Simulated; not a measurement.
# Co2O2, PBE +U: a self-consistent calculation at fixed positions

Program: an electronic-structure code (development build), plane waves with its own PAW datasets. The cell is a known structure type with other elements put in, at an estimated volume. It was generated, and needn't be a real material.

## Input

Lengths are in Å, energies in eV and positions fractional. Keys for the starting density, mixing and convergence are left out.

```yaml
crystal:
  lattice:
    - [4.3511858, 2.1755929, 2.1755929]
    - [2.1755929, 4.3511858, 2.1755929]
    - [2.1755929, 2.1755929, 4.3511858]
  atoms:
    - { symbol: Co, position: [0.0, 0.0, 0.0], spin: 3.0 }
    - { symbol: Co, position: [0.5, 0.5, 0.5], spin: -3.0 }
    - { symbol: O, position: [0.25, 0.25, 0.25] }
    - { symbol: O, position: [0.75, 0.75, 0.75] }
kpoints:
  mp_grid: { grid: [7, 7, 7], shift: [0.5, 0.5, 0.5] }
magnetization:
  spin_polarized: true
scf:
  occupations: { method: fermi_dirac, width: 0.0199 }
hamiltonian:
  pseudopotentials: { kind: paw }
  xc: pbe
  hubbard:
    sites: [{ species: Co, l: d, u_eff: 4.91 }]
    projectors: all-electron-ortho-atomic
basis:
  ecutwfc: 420
```

## Result

- Free energy: -11382.5148 eV per cell, -2845.6287 eV per atom (its zero depends on the PAW datasets)
- Energy extrapolated to zero smearing: -11382.5148 eV per cell
- Valence electrons: 46
- k-points at the start of the run: 44
- Spin: collinear
- Total spin moment of the cell: about 0.0 μB

Electrons near each atom are the smooth valence density's integral over a sphere (radii in Å: Co 1.39, O 0.95). The spheres may overlap, only waves up to 11 Å⁻¹ are summed, and the values aren't ionic charges. The spin moments are the program's own, from other spheres that don't overlap.

| Atom | Electrons | Spin moment, μB |
|---|---|---|
| Co 1 | 16.24 | 2.61 |
| Co 2 | 16.24 | -2.61 |
| O 3 | 5.74 | 0.00 |
| O 4 | 5.74 | 0.00 |

Long-wave Fourier components of the smooth valence density, as its integral over the cell times exp(-iG·r), in electrons:

| h k l | d, Å | Re | Im |
|---|---|---|---|
| 0 1 1 | 2.512 | 14.7 | 0.00 |
| 1 0 1 | 2.512 | 14.7 | 0.00 |
| 2 2 2 | 2.512 | 14.8 | 0.00 |
| 1 1 0 | 2.512 | 14.7 | 0.00 |
| 1 2 1 | 2.176 | 27.2 | 0.00 |
| 1 1 2 | 2.176 | 27.2 | 0.00 |
| 2 1 1 | 2.176 | 27.2 | 0.00 |
| 0 1 -1 | 1.538 | 18.4 | 0.00 |
| 1 -1 0 | 1.538 | 18.4 | 0.00 |
| 2 3 3 | 1.538 | 18.7 | 0.00 |
| 3 3 2 | 1.538 | 18.7 | 0.00 |
| 1 0 -1 | 1.538 | 18.4 | 0.00 |
| 3 2 3 | 1.538 | 18.7 | 0.00 |
| 2 3 1 | 1.312 | 9.41 | 0.00 |

This state isn't known to be the ground state.
